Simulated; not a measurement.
# CdMgC2O6, PBE: a self-consistent calculation at fixed positions

Program: an electronic-structure code (development build), plane waves with its own PAW datasets. The cell is strained, with displaced atoms. It was generated, and needn't be a real material.

## Input

Lengths are in Å, energies in eV and positions fractional. Keys for the starting density, mixing and convergence are left out.

```yaml
crystal:
  lattice:
    - [2.442046, 4.232511, -0.021765]
    - [-2.442719, 4.2329, -0.005295]
    - [-0.017751, -2.838855, 5.355689]
  atoms:
    - { symbol: Cd, position: [0.018059, 0.992055, 0.020426] }
    - { symbol: Mg, position: [0.487662, 0.50752, 0.499626] }
    - { symbol: C, position: [0.23029, 0.229853, 0.721425] }
    - { symbol: C, position: [0.794756, 0.73924, 0.275665] }
    - { symbol: O, position: [0.752645, 0.808511, 0.858521] }
    - { symbol: O, position: [0.258191, 0.769981, 0.826103] }
    - { symbol: O, position: [0.773399, 0.339819, 0.844357] }
    - { symbol: O, position: [0.244823, 0.225638, 0.13543] }
    - { symbol: O, position: [0.67619, 0.218073, 0.168101] }
    - { symbol: O, position: [0.242437, 0.687764, 0.181903] }
kpoints:
  mp_grid: { grid: [5, 5, 4], shift: [0.0, 0.5, 0.0] }
magnetization:
  spin_polarized: false
scf:
  occupations: { method: cold, width: 0.0268 }
  lower_state_search: "off"
hamiltonian:
  pseudopotentials: { kind: paw }
  xc: pbe
basis:
  ecutwfc: 420
```

## Result

- Free energy: -14047.6432 eV per cell, -1404.7643 eV per atom (its zero depends on the PAW datasets)
- Energy extrapolated to zero smearing: -14047.6431 eV per cell
- Valence electrons: 74
- k-points at the start of the run: 51
- Spin: not polarised

Electrons near each atom are the smooth valence density's integral over a sphere (radii in Å: Cd 1.40, Mg 1.40, C 1.06, O 0.95). The spheres may overlap, only waves up to 11 Å⁻¹ are summed, and the values aren't ionic charges.

| Atom | Electrons |
|---|---|
| Cd 1 | 22.27 |
| Mg 2 | 9.01 |
| C 3 | 2.79 |
| C 4 | 2.80 |
| O 5 | 5.68 |
| O 6 | 5.74 |
| O 7 | 5.45 |
| O 8 | 5.64 |
| O 9 | 5.54 |
| O 10 | 5.66 |

Long-wave Fourier components of the smooth valence density, as its integral over the cell times exp(-iG·r), in electrons:

| h k l | d, Å | Re | Im |
|---|---|---|---|
| 0 0 1 | 5.346 | 25.0 | -2.41 |
| 1 1 -1 | 4.099 | 3.34 | 1.48 |
| 0 1 0 | 4.094 | 7.41 | 1.44 |
| 1 0 0 | 4.082 | 7.38 | -3.05 |
| 1 0 -1 | 3.756 | 24.8 | -0.35 |
| 0 1 -1 | 3.738 | 25.6 | 0.94 |
| 1 1 0 | 3.733 | 25.2 | 1.17 |
| 1 1 -2 | 2.920 | 12.3 | 0.37 |
| 0 1 1 | 2.914 | 16.5 | -1.59 |
| 1 0 1 | 2.897 | 15.6 | -0.64 |
| 0 0 2 | 2.673 | 5.04 | -2.55 |
| 1 0 -2 | 2.567 | 14.2 | 0.89 |
| 0 1 -2 | 2.553 | 14.4 | 2.59 |
| 1 1 1 | 2.549 | 12.3 | -1.85 |

This state isn't known to be the ground state.
